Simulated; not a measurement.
# RhMn3N, r2SCAN: a self-consistent calculation at fixed positions

Program: an electronic-structure code (development build), plane waves with its own PAW datasets. The cell is a known structure type with other elements put in, at an estimated volume. It was generated, and needn't be a real material.

## Input

Lengths are in Å, energies in eV and positions fractional. Keys for the starting density, mixing and convergence are left out.

```yaml
crystal:
  lattice:
    - [3.890563, 0.0, 0.0]
    - [0.0, 3.890563, 0.0]
    - [0.0, 0.0, 3.890563]
  atoms:
    - { symbol: Rh, position: [0.0, 0.0, 0.0] }
    - { symbol: Mn, position: [0.0, 0.5, 0.5] }
    - { symbol: Mn, position: [0.5, 0.0, 0.5] }
    - { symbol: Mn, position: [0.5, 0.5, 0.0] }
    - { symbol: "N", position: [0.5, 0.5, 0.5] }
kpoints:
  mp_grid: { grid: [5, 5, 5], shift: [0.0, 0.0, 0.0] }
magnetization:
  spin_polarized: false
scf:
  occupations: { method: cold, width: 0.0652 }
  lower_state_search: "off"
hamiltonian:
  pseudopotentials: { kind: paw }
  xc: r2scan
basis:
  ecutwfc: 500
```

## Result

- Free energy: -18510.6308 eV per cell, -3702.1262 eV per atom (its zero depends on the PAW datasets)
- Energy extrapolated to zero smearing: -18510.6300 eV per cell
- Valence electrons: 67
- k-points at the start of the run: 10
- Spin: not polarised

Electrons near each atom are the smooth valence density's integral over a sphere (radii in Å: Rh 1.40, Mn 1.40, N 1.02). The spheres may overlap, only waves up to 11 Å⁻¹ are summed, and the values aren't ionic charges.

| Atom | Electrons |
|---|---|
| Rh 1 | 16.22 |
| Mn 2 | 14.98 |
| Mn 3 | 14.98 |
| Mn 4 | 14.98 |
| N 5 | 5.20 |

Long-wave Fourier components of the smooth valence density, as its integral over the cell times exp(-iG·r), in electrons:

| h k l | d, Å | Re | Im |
|---|---|---|---|
| 0 0 1 | 3.891 | -2.94 | 0.00 |
| 0 1 0 | 3.891 | -2.94 | 0.00 |
| 1 0 0 | 3.891 | -2.94 | 0.00 |
| 0 1 1 | 2.751 | 3.12 | 0.00 |
| 0 1 -1 | 2.751 | 3.12 | 0.00 |
| 1 0 1 | 2.751 | 3.12 | 0.00 |
| 1 0 -1 | 2.751 | 3.12 | 0.00 |
| 1 1 0 | 2.751 | 3.12 | 0.00 |
| 1 -1 0 | 2.751 | 3.12 | 0.00 |
| 1 1 1 | 2.246 | 30.3 | 0.00 |
| 1 1 -1 | 2.246 | 30.3 | 0.00 |
| 1 -1 1 | 2.246 | 30.3 | 0.00 |
| 1 -1 -1 | 2.246 | 30.3 | 0.00 |
| 0 0 2 | 1.945 | 30.1 | 0.00 |

This state isn't known to be the ground state.
